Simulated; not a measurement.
# Sr3Ga12, r2SCAN: a self-consistent calculation at fixed positions

Program: an electronic-structure code (development build), plane waves with its own PAW datasets. The cell is a slab in vacuum. It was generated, and needn't be a real material.

## Input

Lengths are in Å, energies in eV and positions fractional. Keys for the starting density, mixing and convergence are left out.

```yaml
crystal:
  lattice:
    - [6.367922, 0.0, 0.0]
    - [-0.037658, -6.425648, 0.0]
    - [0.0, 0.0, 18.137196]
  atoms:
    - { symbol: Sr, position: [0.135185, 0.749712, 0.073281] }
    - { symbol: Sr, position: [0.374224, 0.261682, 0.226125] }
    - { symbol: Sr, position: [0.623875, 0.768954, 0.380561] }
    - { symbol: Ga, position: [0.626881, 0.98718, 0.073937] }
    - { symbol: Ga, position: [0.865394, 0.512054, 0.236001] }
    - { symbol: Ga, position: [0.135195, 0.013414, 0.377184] }
    - { symbol: Ga, position: [0.629481, 0.506092, 0.078113] }
    - { symbol: Ga, position: [0.887397, 0.016555, 0.229946] }
    - { symbol: Ga, position: [0.133726, 0.512177, 0.37898] }
    - { symbol: Ga, position: [0.312322, 0.252179, 0.038283] }
    - { symbol: Ga, position: [0.552663, 0.756784, 0.197672] }
    - { symbol: Ga, position: [0.794395, 0.251742, 0.346631] }
    - { symbol: Ga, position: [0.950641, 0.247206, 0.108995] }
    - { symbol: Ga, position: [0.205116, 0.745302, 0.261322] }
    - { symbol: Ga, position: [0.461609, 0.256497, 0.416903] }
kpoints:
  mp_grid: { grid: [3, 3, 1], shift: [0.5, 0.5, 0.0] }
magnetization:
  spin_polarized: false
scf:
  occupations: { method: fermi_dirac, width: 0.0249 }
  lower_state_search: "off"
hamiltonian:
  pseudopotentials: { kind: paw }
  xc: r2scan
basis:
  ecutwfc: 500
```

## Result

- Free energy: -56151.0398 eV per cell, -3743.4027 eV per atom (its zero depends on the PAW datasets)
- Energy extrapolated to zero smearing: -56151.0302 eV per cell
- Valence electrons: 186
- k-points at the start of the run: 5
- Spin: not polarised

Electrons near each atom are the smooth valence density's integral over a sphere (radii in Å: Sr 1.40, Ga 1.40). The spheres may overlap, only waves up to 11 Å⁻¹ are summed, and the values aren't ionic charges.

| Atom | Electrons |
|---|---|
| Sr 1 | 7.92 |
| Sr 2 | 7.96 |
| Sr 3 | 7.93 |
| Ga 4 | 11.81 |
| Ga 5 | 11.96 |
| Ga 6 | 11.83 |
| Ga 7 | 11.82 |
| Ga 8 | 11.93 |
| Ga 9 | 11.82 |
| Ga 10 | 11.86 |
| Ga 11 | 12.07 |
| Ga 12 | 12.06 |
| Ga 13 | 11.96 |
| Ga 14 | 12.08 |
| Ga 15 | 11.88 |

Long-wave Fourier components of the smooth valence density, as its integral over the cell times exp(-iG·r), in electrons:

| h k l | d, Å | Re | Im |
|---|---|---|---|
| 0 0 1 | 18.137 | 17.3 | -129 |
| 0 0 2 | 9.069 | -18.2 | -2.96 |
| 0 1 0 | 6.426 | -0.14 | -15.0 |
| 1 0 0 | 6.368 | 0.66 | 3.48 |
| 0 1 1 | 6.057 | -1.02 | 1.04 |
| 0 1 -1 | 6.057 | 2.13 | 0.37 |
| 0 0 3 | 6.046 | 21.7 | -39.9 |
| 1 0 1 | 6.008 | -0.21 | 1.05 |
| 1 0 -1 | 6.008 | -15.0 | 18.4 |
| 0 1 2 | 5.243 | 7.56 | -21.9 |
| 0 1 -2 | 5.243 | -6.29 | -21.1 |
| 1 0 2 | 5.211 | -2.63 | -1.91 |
| 1 0 -2 | 5.211 | -36.6 | -19.2 |
| 1 -1 0 | 4.536 | -2.11 | 3.13 |

This state isn't known to be the ground state.
